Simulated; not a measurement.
# Tl4O2, PBE: a self-consistent calculation at fixed positions

Program: an electronic-structure code (development build), plane waves with its own PAW datasets. The cell matches entry 1528007 of the Crystallography Open Database, at 1.002 times its volume per atom.

## Input

Lengths are in Å, energies in eV and positions fractional. Keys for the starting density, mixing and convergence are left out.

```yaml
crystal:
  lattice:
    - [1.75947, 3.047486, 0.0]
    - [-1.75947, 3.047486, 0.0]
    - [0.0, -2.031657, 12.623875]
  atoms:
    - { symbol: Tl, position: [0.29, 0.29, 0.87] }
    - { symbol: Tl, position: [0.71, 0.71, 0.13] }
    - { symbol: Tl, position: [0.123, 0.123, 0.369] }
    - { symbol: Tl, position: [0.877, 0.877, 0.631] }
    - { symbol: O, position: [0.417, 0.417, 0.251] }
    - { symbol: O, position: [0.583, 0.583, 0.749] }
kpoints:
  mp_grid: { grid: [6, 6, 2], shift: [0.5, 0.5, 0.5] }
magnetization:
  spin_polarized: false
scf:
  occupations: { method: fermi_dirac }
  lower_state_search: "off"
hamiltonian:
  pseudopotentials: { kind: paw }
  xc: pbe
basis:
  ecutwfc: 420
```

## Result

- Free energy: -46909.8176 eV per cell, -7818.3029 eV per atom (its zero depends on the PAW datasets)
- Energy extrapolated to zero smearing: -46909.8159 eV per cell
- Valence electrons: 64
- k-points at the start of the run: 21
- Spin: not polarised

Electrons near each atom are the smooth valence density's integral over a sphere (radii in Å: Tl 1.40, O 0.95). The spheres may overlap, only waves up to 11 Å⁻¹ are summed, and the values aren't ionic charges.

| Atom | Electrons |
|---|---|
| Tl 1 | 11.21 |
| Tl 2 | 11.21 |
| Tl 3 | 11.22 |
| Tl 4 | 11.22 |
| O 5 | 5.52 |
| O 6 | 5.52 |

Long-wave Fourier components of the smooth valence density, as its integral over the cell times exp(-iG·r), in electrons:

| h k l | d, Å | Re | Im |
|---|---|---|---|
| 0 0 1 | 12.624 | 0.04 | 0.00 |
| 0 0 2 | 6.312 | -14.3 | 0.00 |
| 0 0 3 | 4.208 | 0.42 | 0.00 |
| 0 0 4 | 3.156 | -19.5 | 0.00 |
| 0 1 0 | 3.038 | -1.36 | 0.00 |
| 1 1 -1 | 3.038 | -1.36 | 0.00 |
| 1 0 0 | 3.038 | -1.36 | 0.00 |
| 0 1 -1 | 3.009 | -7.31 | 0.00 |
| 1 0 -1 | 3.009 | -7.31 | 0.00 |
| 1 1 0 | 3.009 | -7.31 | 0.00 |
| 0 1 1 | 2.901 | -10.6 | 0.00 |
| 1 1 -2 | 2.901 | -10.6 | 0.00 |
| 1 0 1 | 2.901 | -10.6 | 0.00 |
| 0 1 -2 | 2.827 | -14.6 | 0.00 |

This state isn't known to be the ground state.
